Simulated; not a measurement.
# Pb3Lu, r2SCANh: a self-consistent calculation at fixed positions

Program: an electronic-structure code (development build), plane waves with its own PAW datasets. The cell matches entry 1522521 of the Crystallography Open Database, at 0.977 times its volume per atom.

## Input

Lengths are in Å, energies in eV and positions fractional. Keys for the starting density, mixing and convergence are left out.

```yaml
crystal:
  lattice:
    - [4.748647, 0.0, 0.0]
    - [0.0, 4.748647, 0.0]
    - [0.0, 0.0, 4.748647]
  atoms:
    - { symbol: Pb, position: [0.0, 0.5, 0.5] }
    - { symbol: Pb, position: [0.5, 0.0, 0.5] }
    - { symbol: Pb, position: [0.5, 0.5, 0.0] }
    - { symbol: Lu, position: [0.0, 0.0, 0.0] }
kpoints:
  mp_grid: { grid: [2, 2, 2], shift: [0, 0, 0] }
magnetization:
  spin_polarized: false
scf:
  occupations: { method: fermi_dirac }
hamiltonian:
  pseudopotentials: { kind: paw }
  xc: r2scanh
basis:
  ecutwfc: 500
```

## Result

The hybrid ran on the mesh above. Its free energy and density were then corrected to a 4×4×4 mesh, by adding the change that an r2SCAN run showed between the two meshes.

- Free energy: -50502.1658 eV per cell, -12625.5414 eV per atom (its zero depends on the PAW datasets)
- Valence electrons: 67
- k-points at the start of the run: 4
- Spin: not polarised

Electrons near each atom are the smooth valence density's integral over a sphere (radii in Å: Pb 1.40, Lu 1.40). The spheres may overlap, only waves up to 11 Å⁻¹ are summed, and the values aren't ionic charges.

| Atom | Electrons |
|---|---|
| Pb 1 | 12.11 |
| Pb 2 | 12.11 |
| Pb 3 | 12.11 |
| Lu 4 | 22.74 |

Long-wave Fourier components of the smooth valence density, as its integral over the cell times exp(-iG·r), in electrons:

| h k l | d, Å | Re | Im |
|---|---|---|---|
| 0 0 1 | 4.749 | 10.3 | 0.00 |
| 0 1 0 | 4.749 | 10.3 | 0.00 |
| 1 0 0 | 4.749 | 10.3 | 0.00 |
| 0 1 1 | 3.358 | 9.72 | 0.00 |
| 0 1 -1 | 3.358 | 9.72 | 0.00 |
| 1 0 1 | 3.358 | 9.72 | 0.00 |
| 1 0 -1 | 3.358 | 9.72 | 0.00 |
| 1 1 0 | 3.358 | 9.72 | 0.00 |
| 1 -1 0 | 3.358 | 9.72 | 0.00 |
| 1 1 1 | 2.742 | 36.5 | 0.00 |
| 1 1 -1 | 2.742 | 36.5 | 0.00 |
| 1 -1 1 | 2.742 | 36.5 | 0.00 |
| 1 -1 -1 | 2.742 | 36.5 | 0.00 |
| 0 0 2 | 2.374 | 31.4 | 0.00 |

This state isn't known to be the ground state.
